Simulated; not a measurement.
# Mg2O2F2, r2SCAN: a self-consistent calculation at fixed positions

Program: an electronic-structure code (development build), plane waves with its own PAW datasets. The cell is a known structure type with other elements put in, then strained and with its atoms displaced. It was generated, and needn't be a real material.

## Input

Lengths are in Å, energies in eV and positions fractional. Keys for the starting density, mixing and convergence are left out.

```yaml
crystal:
  lattice:
    - [3.271399, 0.0867, -0.009726]
    - [0.08646, 3.156035, -0.019413]
    - [-0.020608, -0.041246, 6.55517]
  atoms:
    - { symbol: Mg, position: [0.956336, 0.47984, 0.054478] }
    - { symbol: Mg, position: [0.513951, 0.939015, 0.915976] }
    - { symbol: O, position: [0.013419, 0.996684, 0.942687] }
    - { symbol: O, position: [0.442717, 0.529581, 0.058822] }
    - { symbol: F, position: [0.0276, 0.012321, 0.301951] }
    - { symbol: F, position: [0.500652, 0.521553, 0.677734] }
kpoints:
  mp_grid: { grid: [6, 6, 3], shift: [0.5, 0.5, 0.0] }
magnetization:
  spin_polarized: false
scf:
  occupations: { method: fermi_dirac, width: 0.0143 }
  lower_state_search: "off"
hamiltonian:
  pseudopotentials: { kind: paw }
  xc: r2scan
basis:
  ecutwfc: 500
```

## Result

- Free energy: -6602.3766 eV per cell, -1100.3961 eV per atom (its zero depends on the PAW datasets)
- Energy extrapolated to zero smearing: -6602.3723 eV per cell
- Valence electrons: 46
- k-points at the start of the run: 54
- Spin: not polarised

Electrons near each atom are the smooth valence density's integral over a sphere (radii in Å: Mg 1.40, O 0.95, F 0.96). The spheres may overlap, only waves up to 11 Å⁻¹ are summed, and the values aren't ionic charges.

| Atom | Electrons |
|---|---|
| Mg 1 | 12.94 |
| Mg 2 | 12.71 |
| O 3 | 6.03 |
| O 4 | 6.00 |
| F 5 | 6.51 |
| F 6 | 6.57 |

Long-wave Fourier components of the smooth valence density, as its integral over the cell times exp(-iG·r), in electrons:

| h k l | d, Å | Re | Im |
|---|---|---|---|
| 0 0 1 | 6.555 | 21.7 | 1.13 |
| 0 0 2 | 3.277 | 8.69 | 0.67 |
| 1 0 0 | 3.268 | -0.07 | -0.41 |
| 0 1 0 | 3.152 | -0.41 | 3.12 |
| 1 0 -1 | 2.931 | 2.27 | 13.3 |
| 1 0 1 | 2.918 | 0.27 | -11.7 |
| 0 1 -1 | 2.855 | 2.16 | 3.13 |
| 0 1 1 | 2.828 | -2.62 | 1.09 |
| 1 1 0 | 2.332 | 4.44 | -5.67 |
| 1 0 -2 | 2.321 | 0.66 | -0.67 |
| 1 0 2 | 2.308 | 1.52 | 2.76 |
| 0 1 -2 | 2.286 | -1.20 | -19.1 |
| 0 1 2 | 2.258 | -4.12 | 20.8 |
| 1 -1 0 | 2.210 | 3.75 | 3.57 |

This state isn't known to be the ground state.
